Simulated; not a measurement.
# Co4O4, HSE06: a self-consistent calculation at fixed positions

Program: an electronic-structure code (development build), plane waves with its own PAW datasets. The cell is a known structure type with other elements put in, at an estimated volume. It was generated, and needn't be a real material.

## Input

Lengths are in Å, energies in eV and positions fractional. Keys for the starting density, mixing and convergence are left out.

```yaml
crystal:
  lattice:
    - [4.806031, 0.0, 0.0]
    - [0.0, 4.357102, 0.0]
    - [0.0, 0.0, 2.816322]
  atoms:
    - { symbol: Co, position: [0.2, 0.005, 0.25] }
    - { symbol: Co, position: [0.8, 0.995, 0.75] }
    - { symbol: Co, position: [0.7, 0.495, 0.75] }
    - { symbol: Co, position: [0.3, 0.505, 0.25] }
    - { symbol: O, position: [0.57, 0.19, 0.25] }
    - { symbol: O, position: [0.43, 0.81, 0.75] }
    - { symbol: O, position: [0.07, 0.31, 0.75] }
    - { symbol: O, position: [0.93, 0.69, 0.25] }
kpoints:
  mp_grid: { grid: [2, 3, 4], shift: [0, 0, 0] }
magnetization:
  spin_polarized: false
scf:
  occupations: { method: fermi_dirac, width: 0.0129 }
hamiltonian:
  pseudopotentials: { kind: paw }
  xc: hse06
basis:
  ecutwfc: 420
```

## Result

The hybrid ran on the mesh above. Its free energy and density were then corrected to a 4×4×6 mesh, by adding the change that a PBE run showed between the two meshes.

- Free energy: -22753.4097 eV per cell, -2844.1762 eV per atom (its zero depends on the PAW datasets)
- Valence electrons: 92
- k-points at the start of the run: 12
- Spin: not polarised

Electrons near each atom are the smooth valence density's integral over a sphere (radii in Å: Co 1.39, O 0.95). The spheres may overlap, only waves up to 11 Å⁻¹ are summed, and the values aren't ionic charges.

| Atom | Electrons |
|---|---|
| Co 1 | 17.99 |
| Co 2 | 17.99 |
| Co 3 | 17.99 |
| Co 4 | 17.99 |
| O 5 | 5.84 |
| O 6 | 5.84 |
| O 7 | 5.84 |
| O 8 | 5.84 |

Long-wave Fourier components of the smooth valence density, as its integral over the cell times exp(-iG·r), in electrons:

| h k l | d, Å | Re | Im |
|---|---|---|---|
| 1 1 0 | 3.228 | 9.96 | 0.00 |
| 1 -1 0 | 3.228 | 9.96 | 0.00 |
| 1 0 1 | 2.430 | -36.2 | 0.00 |
| 1 0 -1 | 2.430 | 36.2 | 0.00 |
| 2 0 0 | 2.403 | -26.4 | 0.00 |
| 0 2 0 | 2.179 | 31.5 | 0.00 |
| 1 1 1 | 2.122 | 10.5 | 0.00 |
| 1 1 -1 | 2.122 | -10.5 | 0.00 |
| 1 -1 1 | 2.122 | -10.5 | 0.00 |
| 1 -1 -1 | 2.122 | 10.5 | 0.00 |
| 2 1 0 | 2.104 | -9.86 | 0.00 |
| 2 -1 0 | 2.104 | 9.86 | 0.00 |
| 1 2 0 | 1.984 | 1.19 | 0.00 |
| 1 -2 0 | 1.984 | -1.19 | 0.00 |

This state isn't known to be the ground state.
